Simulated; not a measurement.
# ScAs6Rb2K, r2SCAN with spin-orbit coupling: a self-consistent calculation at fixed positions

Program: an electronic-structure code (development build), plane waves with its own PAW datasets. The cell is a known structure type with other elements put in, at an estimated volume. It was generated, and needn't be a real material.

## Input

Lengths are in Å, energies in eV and positions fractional. Keys for the starting density, mixing and convergence are left out.

```yaml
crystal:
  lattice:
    - [0.0, 7.031088, 0.0]
    - [7.031088, 0.0, 0.0]
    - [3.515544, 3.515544, -4.978973]
  atoms:
    - { symbol: Sc, position: [0.0, 0.0, 0.0] }
    - { symbol: As, position: [0.221, 0.221, 0.558] }
    - { symbol: As, position: [0.779, 0.779, 0.442] }
    - { symbol: As, position: [0.243, 0.196, 0.0] }
    - { symbol: As, position: [0.196, 0.757, 0.0] }
    - { symbol: As, position: [0.757, 0.804, 0.0] }
    - { symbol: As, position: [0.804, 0.243, 0.0] }
    - { symbol: Rb, position: [0.25, 0.75, 0.5] }
    - { symbol: Rb, position: [0.75, 0.25, 0.5] }
    - { symbol: K, position: [0.5, 0.5, 0.0] }
kpoints:
  mp_grid: { grid: [3, 3, 4], shift: [0.0, 0.0, 0.0] }
magnetization:
  noncollinear: true
  spin_orbit: true
scf:
  occupations: { method: fermi_dirac }
hamiltonian:
  pseudopotentials: { kind: paw_fr }
  xc: r2scan
basis:
  ecutwfc: 500
```

## Result

- Free energy: -39392.9854 eV per cell, -3939.2985 eV per atom (its zero depends on the PAW datasets)
- Energy extrapolated to zero smearing: -39392.9164 eV per cell
- Valence electrons: 128
- k-points at the start of the run: 19
- Spin: spinor wavefunctions, with every site's spin moment under 0.01 μB

Electrons near each atom are the smooth valence density's integral over a sphere (radii in Å: Sc 1.40, As 1.40, Rb 1.40, K 1.40). The spheres may overlap, only waves up to 11 Å⁻¹ are summed, and the values aren't ionic charges.

| Atom | Electrons |
|---|---|
| Sc 1 | 11.62 |
| As 2 | 14.09 |
| As 3 | 14.09 |
| As 4 | 14.08 |
| As 5 | 14.08 |
| As 6 | 14.08 |
| As 7 | 14.08 |
| Rb 8 | 7.49 |
| Rb 9 | 7.49 |
| K 10 | 8.15 |

Long-wave Fourier components of the smooth valence density, as its integral over the cell times exp(-iG·r), in electrons:

| h k l | d, Å | Re | Im |
|---|---|---|---|
| 0 1 0 | 5.744 | 16.7 | 0.00 |
| 0 1 1 | 5.744 | 16.7 | 0.00 |
| 1 0 0 | 5.744 | 16.7 | 0.00 |
| 1 0 1 | 5.744 | 16.7 | 0.00 |
| 0 0 1 | 4.979 | 30.1 | 0.00 |
| 1 1 1 | 4.972 | 29.2 | 0.00 |
| 1 -1 0 | 4.972 | 29.2 | 0.00 |
| 1 1 0 | 3.518 | 3.08 | 0.00 |
| 1 1 2 | 3.518 | 3.09 | 0.00 |
| 1 -1 1 | 3.518 | 3.08 | 0.00 |
| 1 -1 -1 | 3.518 | 3.09 | 0.00 |
| 0 2 1 | 3.515 | 5.96 | 0.00 |
| 2 0 1 | 3.515 | 5.96 | 0.00 |
| 0 1 2 | 3.002 | -1.44 | 0.00 |

This state isn't known to be the ground state.
